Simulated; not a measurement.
# YNa2Rh2, PBE with spin-orbit coupling: a self-consistent calculation at fixed positions

Program: an electronic-structure code (development build), plane waves with its own PAW datasets. The cell is a known structure type with other elements put in, then strained and with its atoms displaced. It was generated, and needn't be a real material.

## Input

Lengths are in Å, energies in eV and positions fractional. Keys for the starting density, mixing and convergence are left out.

```yaml
crystal:
  lattice:
    - [0.002607, 4.189518, -0.000351]
    - [4.19344, 0.002607, 0.000319]
    - [2.097631, 2.096495, -5.157681]
  atoms:
    - { symbol: "Y", position: [0.054422, 0.065548, 0.923213] }
    - { symbol: Na, position: [0.388163, 0.377861, 0.256216] }
    - { symbol: Na, position: [0.627995, 0.683746, 0.720347] }
    - { symbol: Rh, position: [0.79914, 0.291548, 0.520467], spin: 1, spin_axis: [0.35257, 0.35238, -0.8669] }
    - { symbol: Rh, position: [0.225011, 0.790526, 0.486858], spin: 1, spin_axis: [0.35257, 0.35238, -0.8669] }
kpoints:
  mp_grid: { grid: [5, 5, 4], shift: [0.5, 0.5, 0.0] }
magnetization:
  noncollinear: true
  spin_orbit: true
scf:
  occupations: { method: fermi_dirac }
hamiltonian:
  pseudopotentials: { kind: paw_fr }
  xc: pbe
basis:
  ecutwfc: 420
```

## Result

- Free energy: -19628.3411 eV per cell, -3925.6682 eV per atom (its zero depends on the PAW datasets)
- Energy extrapolated to zero smearing: -19628.2901 eV per cell
- Valence electrons: 63
- k-points at the start of the run: 100
- Spin: spinor wavefunctions, with every site's spin moment under 0.01 μB

Electrons near each atom are the smooth valence density's integral over a sphere (radii in Å: Y 1.40, Na 1.40, Rh 1.40). The spheres may overlap, only waves up to 11 Å⁻¹ are summed, and the values aren't ionic charges.

| Atom | Electrons |
|---|---|
| Y 1 | 8.84 |
| Na 2 | 9.00 |
| Na 3 | 9.22 |
| Rh 4 | 16.34 |
| Rh 5 | 16.30 |

Long-wave Fourier components of the smooth valence density, as its integral over the cell times exp(-iG·r), in electrons:

| h k l | d, Å | Re | Im |
|---|---|---|---|
| 0 0 1 | 5.158 | -23.5 | 4.39 |
| 0 1 0 | 3.885 | -2.08 | -1.08 |
| 0 1 1 | 3.885 | -1.46 | 1.01 |
| 1 0 1 | 3.882 | -10.6 | 1.61 |
| 1 0 0 | 3.881 | 1.60 | -2.16 |
| 1 1 1 | 2.966 | -0.85 | 3.40 |
| 1 -1 0 | 2.962 | -2.46 | -1.54 |
| 0 1 -1 | 2.659 | 11.5 | -5.96 |
| 0 1 2 | 2.659 | 9.21 | 3.18 |
| 1 0 2 | 2.658 | 22.6 | 2.64 |
| 1 0 -1 | 2.658 | 10.1 | -4.38 |
| 0 0 2 | 2.579 | 8.42 | 0.88 |
| 1 1 2 | 2.571 | 18.6 | -5.25 |
| 1 1 0 | 2.571 | 18.4 | -8.36 |

This state isn't known to be the ground state.
